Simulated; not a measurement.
# ThGa2, ωPBEh: a self-consistent calculation at fixed positions

Program: an electronic-structure code (development build), plane waves with its own PAW datasets. The cell is a known structure type with other elements put in, at an estimated volume. It was generated, and needn't be a real material.

## Input

Lengths are in Å, energies in eV and positions fractional. Keys for the starting density, mixing and convergence are left out.

```yaml
crystal:
  lattice:
    - [4.252213, 0.0, 0.0]
    - [-2.126107, 3.68253, 0.0]
    - [0.0, 0.0, 4.165619]
  atoms:
    - { symbol: Th, position: [0.0, 0.0, 0.0] }
    - { symbol: Ga, position: [0.3333, 0.6667, 0.5] }
    - { symbol: Ga, position: [0.6666, 0.3333, 0.5] }
kpoints:
  mp_grid: { grid: [3, 3, 3], shift: [0, 0, 0] }
magnetization:
  spin_polarized: false
scf:
  occupations: { method: fermi_dirac, width: 0.0184 }
hamiltonian:
  pseudopotentials: { kind: paw }
  xc: wpbeh
basis:
  ecutwfc: 420
```

## Result

The hybrid ran on the mesh above. Its free energy and density were then corrected to a 5×5×4 mesh, by adding the change that a PBE run showed between the two meshes.

- Free energy: -20790.9564 eV per cell, -6930.3188 eV per atom (its zero depends on the PAW datasets)
- Valence electrons: 38
- k-points at the start of the run: 8
- Spin: not polarised

Electrons near each atom are the smooth valence density's integral over a sphere (radii in Å: Th 1.40, Ga 1.40). The spheres may overlap, only waves up to 11 Å⁻¹ are summed, and the values aren't ionic charges.

| Atom | Electrons |
|---|---|
| Th 1 | 8.41 |
| Ga 2 | 12.39 |
| Ga 3 | 12.39 |

Long-wave Fourier components of the smooth valence density, as its integral over the cell times exp(-iG·r), in electrons:

| h k l | d, Å | Re | Im |
|---|---|---|---|
| 0 0 1 | 4.166 | -14.8 | 0.00 |
| 0 1 0 | 3.683 | -4.78 | 0.00 |
| 1 -1 0 | 3.683 | -4.80 | 0.00 |
| 1 0 0 | 3.683 | -4.80 | 0.00 |
| 0 1 1 | 2.759 | 11.7 | 0.00 |
| 0 1 -1 | 2.759 | 11.7 | 0.00 |
| 1 0 1 | 2.759 | 11.7 | 0.00 |
| 1 0 -1 | 2.759 | 11.7 | 0.00 |
| 1 -1 1 | 2.759 | 11.7 | 0.00 |
| 1 -1 -1 | 2.759 | 11.7 | 0.00 |
| 1 -2 0 | 2.126 | 15.9 | 0.00 |
| 1 1 0 | 2.126 | 15.9 | 0.00 |
| 2 -1 0 | 2.126 | 15.8 | 0.01 |
| 0 0 2 | 2.083 | 15.5 | 0.00 |

This state isn't known to be the ground state.
